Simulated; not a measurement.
# Ti2P2, PBE +U: a self-consistent calculation at fixed positions

Program: an electronic-structure code (development build), plane waves with its own PAW datasets. The cell is a known structure type with other elements put in, at an estimated volume. It was generated, and needn't be a real material.

## Input

Lengths are in Å, energies in eV and positions fractional. Keys for the starting density, mixing and convergence are left out.

```yaml
crystal:
  lattice:
    - [2.60686337, 2.60686337, 0.0]
    - [-2.60686337, 2.60686337, 0.0]
    - [0.0, 0.0, 5.21372675]
  symmetry: { detect: false, time_reversal: true }
  atoms:
    - { symbol: Ti, position: [0.0, 0.0, 0.0], spin: 1.0 }
    - { symbol: Ti, position: [0.5, 0.5, 0.5], spin: 1.0 }
    - { symbol: P, position: [0.0, 0.0, 0.5] }
    - { symbol: P, position: [0.5, 0.5, 0.0] }
kpoints:
  mp_grid: { grid: [5, 5, 4], shift: [0.0, 0.0, 0.5] }
magnetization:
  spin_polarized: true
scf:
  occupations: { method: fermi_dirac, width: 0.0537 }
hamiltonian:
  pseudopotentials: { kind: paw }
  xc: pbe
  hubbard:
    projectors: all-electron-ortho-atomic
    sites: [{ species: Ti, l: d, u_eff: 5.98 }]
basis:
  ecutwfc: 420
```

## Result

- Free energy: -6505.5310 eV per cell, -1626.3827 eV per atom (its zero depends on the PAW datasets)
- Energy extrapolated to zero smearing: -6505.5294 eV per cell
- Valence electrons: 34
- k-points at the start of the run: 50
- Spin: collinear
- Total spin moment of the cell: about 2.1 μB

Electrons near each atom are the smooth valence density's integral over a sphere (radii in Å: Ti 1.40, P 1.39). The spheres may overlap, only waves up to 11 Å⁻¹ are summed, and the values aren't ionic charges. The spin moments are the program's own, from other spheres that don't overlap.

| Atom | Electrons | Spin moment, μB |
|---|---|---|
| Ti 1 | 10.70 | 0.98 |
| Ti 2 | 10.70 | 0.98 |
| P 3 | 4.80 | -0.11 |
| P 4 | 4.80 | -0.11 |

Long-wave Fourier components of the smooth valence density, as the integral over the cell of the density times exp(-iG·r), in electrons:

| h k l | d, Å | Re | Im |
|---|---|---|---|
| 0 1 1 | 3.010 | 10.7 | 0.00 |
| 0 1 -1 | 3.010 | 10.6 | 0.00 |
| 1 0 1 | 3.010 | 10.7 | 0.00 |
| 1 0 -1 | 3.010 | 10.7 | 0.00 |
| 0 0 2 | 2.607 | 15.3 | 0.00 |
| 1 1 0 | 2.607 | 15.4 | 0.00 |
| 1 -1 0 | 2.607 | 15.4 | 0.00 |
| 1 1 1 | 2.332 | 0.21 | 0.00 |
| 1 1 -1 | 2.332 | 0.04 | 0.00 |
| 1 -1 1 | 2.332 | -0.04 | 0.00 |
| 1 -1 -1 | 2.332 | -0.21 | 0.00 |
| 1 0 2 | 2.128 | 0.11 | 0.00 |
| 1 0 -2 | 2.128 | -0.11 | 0.00 |
| 1 1 2 | 1.843 | 8.97 | 0.00 |

This state isn't known to be the ground state.
